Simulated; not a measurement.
# PbPd3, r2SCAN with spin-orbit coupling: a self-consistent calculation at fixed positions

Program: an electronic-structure code (development build), plane waves with its own PAW datasets. The cell matches entry 1538795 of the Crystallography Open Database, at 1.038 times its volume per atom.

## Input

Lengths are in Å, energies in eV and positions fractional. Keys for the starting density, mixing and convergence are left out.

```yaml
crystal:
  lattice:
    - [4.063964, 0.0, 0.0]
    - [0.0, 4.063964, 0.0]
    - [0.0, 0.0, 4.063964]
  atoms:
    - { symbol: Pb, position: [0.0, 0.0, 0.0] }
    - { symbol: Pd, position: [0.0, 0.5, 0.5] }
    - { symbol: Pd, position: [0.5, 0.0, 0.5] }
    - { symbol: Pd, position: [0.5, 0.5, 0.0] }
kpoints:
  mp_grid: { grid: [5, 5, 5], shift: [0.0, 0.0, 0.0] }
magnetization:
  noncollinear: true
  spin_orbit: true
scf:
  occupations: { method: fermi_dirac }
hamiltonian:
  pseudopotentials: { kind: paw_fr }
  xc: r2scan
basis:
  ecutwfc: 500
```

## Result

- Free energy: -32824.0984 eV per cell, -8206.0246 eV per atom (its zero depends on the PAW datasets)
- Energy extrapolated to zero smearing: -32824.0798 eV per cell
- Valence electrons: 68
- k-points at the start of the run: 10
- Spin: spinor wavefunctions, with every site's spin moment under 0.01 μB

Electrons near each atom are the smooth valence density's integral over a sphere (radii in Å: Pb 1.40, Pd 1.40). The spheres may overlap, only waves up to 11 Å⁻¹ are summed, and the values aren't ionic charges.

| Atom | Electrons |
|---|---|
| Pb 1 | 12.21 |
| Pd 2 | 17.36 |
| Pd 3 | 17.36 |
| Pd 4 | 17.36 |

Long-wave Fourier components of the smooth valence density, as its integral over the cell times exp(-iG·r), in electrons:

| h k l | d, Å | Re | Im |
|---|---|---|---|
| 0 0 1 | 4.064 | -4.47 | 0.00 |
| 0 1 0 | 4.064 | -4.47 | 0.00 |
| 1 0 0 | 4.064 | -4.47 | 0.00 |
| 0 1 1 | 2.874 | -4.13 | 0.00 |
| 0 1 -1 | 2.874 | -4.13 | 0.00 |
| 1 0 1 | 2.874 | -4.13 | 0.00 |
| 1 0 -1 | 2.874 | -4.13 | 0.00 |
| 1 1 0 | 2.874 | -4.13 | 0.00 |
| 1 -1 0 | 2.874 | -4.13 | 0.00 |
| 1 1 1 | 2.346 | 33.1 | 0.00 |
| 1 1 -1 | 2.346 | 33.1 | 0.00 |
| 1 -1 1 | 2.346 | 33.1 | 0.00 |
| 1 -1 -1 | 2.346 | 33.1 | 0.00 |
| 0 0 2 | 2.032 | 27.2 | 0.00 |

This state isn't known to be the ground state.
